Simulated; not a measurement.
# Co2ScSn, PBEsol: a self-consistent calculation at fixed positions

Program: an electronic-structure code (development build), plane waves with its own PAW datasets. The cell is strained, with displaced atoms. It was generated, and needn't be a real material.

## Input

Lengths are in Å, energies in eV and positions fractional. Keys for the starting density, mixing and convergence are left out.

```yaml
crystal:
  lattice:
    - [0.001511, 3.09861, 3.104903]
    - [3.110642, 0.002875, 3.10354]
    - [3.113374, 3.099978, 0.000143]
  atoms:
    - { symbol: Co, position: [0.24537, 0.235517, 0.271867] }
    - { symbol: Co, position: [0.748625, 0.743183, 0.767472] }
    - { symbol: Sc, position: [0.495397, 0.477774, 0.505584] }
    - { symbol: Sn, position: [0.009592, 0.995951, 0.98132] }
kpoints:
  mp_grid: { grid: [5, 5, 5], shift: [0.5, 0.0, 0.5] }
magnetization:
  spin_polarized: false
scf:
  occupations: { method: fermi_dirac }
  lower_state_search: "off"
hamiltonian:
  pseudopotentials: { kind: paw }
  xc: pbesol
basis:
  ecutwfc: 420
```

## Result

- Free energy: -18248.6941 eV per cell, -4562.1735 eV per atom (its zero depends on the PAW datasets)
- Energy extrapolated to zero smearing: -18248.6275 eV per cell
- Valence electrons: 59
- k-points at the start of the run: 63
- Spin: not polarised

Electrons near each atom are the smooth valence density's integral over a sphere (radii in Å: Co 1.39, Sc 1.40, Sn 1.40). The spheres may overlap, only waves up to 11 Å⁻¹ are summed, and the values aren't ionic charges.

| Atom | Electrons |
|---|---|
| Co 1 | 16.79 |
| Co 2 | 16.79 |
| Sc 3 | 9.78 |
| Sn 4 | 12.48 |

Long-wave Fourier components of the smooth valence density, as the integral over the cell of the density times exp(-iG·r), in electrons:

| h k l | d, Å | Re | Im |
|---|---|---|---|
| 1 1 1 | 3.586 | 1.54 | -0.19 |
| 0 0 1 | 3.586 | 1.63 | 1.40 |
| 1 0 0 | 3.584 | 2.34 | -0.77 |
| 0 1 0 | 3.582 | 2.80 | -0.74 |
| 0 1 1 | 3.111 | -10.9 | 3.37 |
| 1 1 0 | 3.104 | -10.8 | -1.40 |
| 1 0 1 | 3.098 | -10.6 | 3.15 |
| 1 0 -1 | 2.198 | 30.8 | 2.20 |
| 1 2 1 | 2.197 | 30.9 | 2.46 |
| 1 1 2 | 2.197 | 30.7 | -1.72 |
| 1 -1 0 | 2.194 | 31.0 | -1.99 |
| 2 1 1 | 2.193 | 30.9 | 0.47 |
| 0 1 -1 | 2.192 | 30.5 | 4.16 |
| 0 1 2 | 1.876 | 0.96 | 0.95 |

This state isn't known to be the ground state. Spin polarisation was switched off, and a magnetic state may lie much lower.
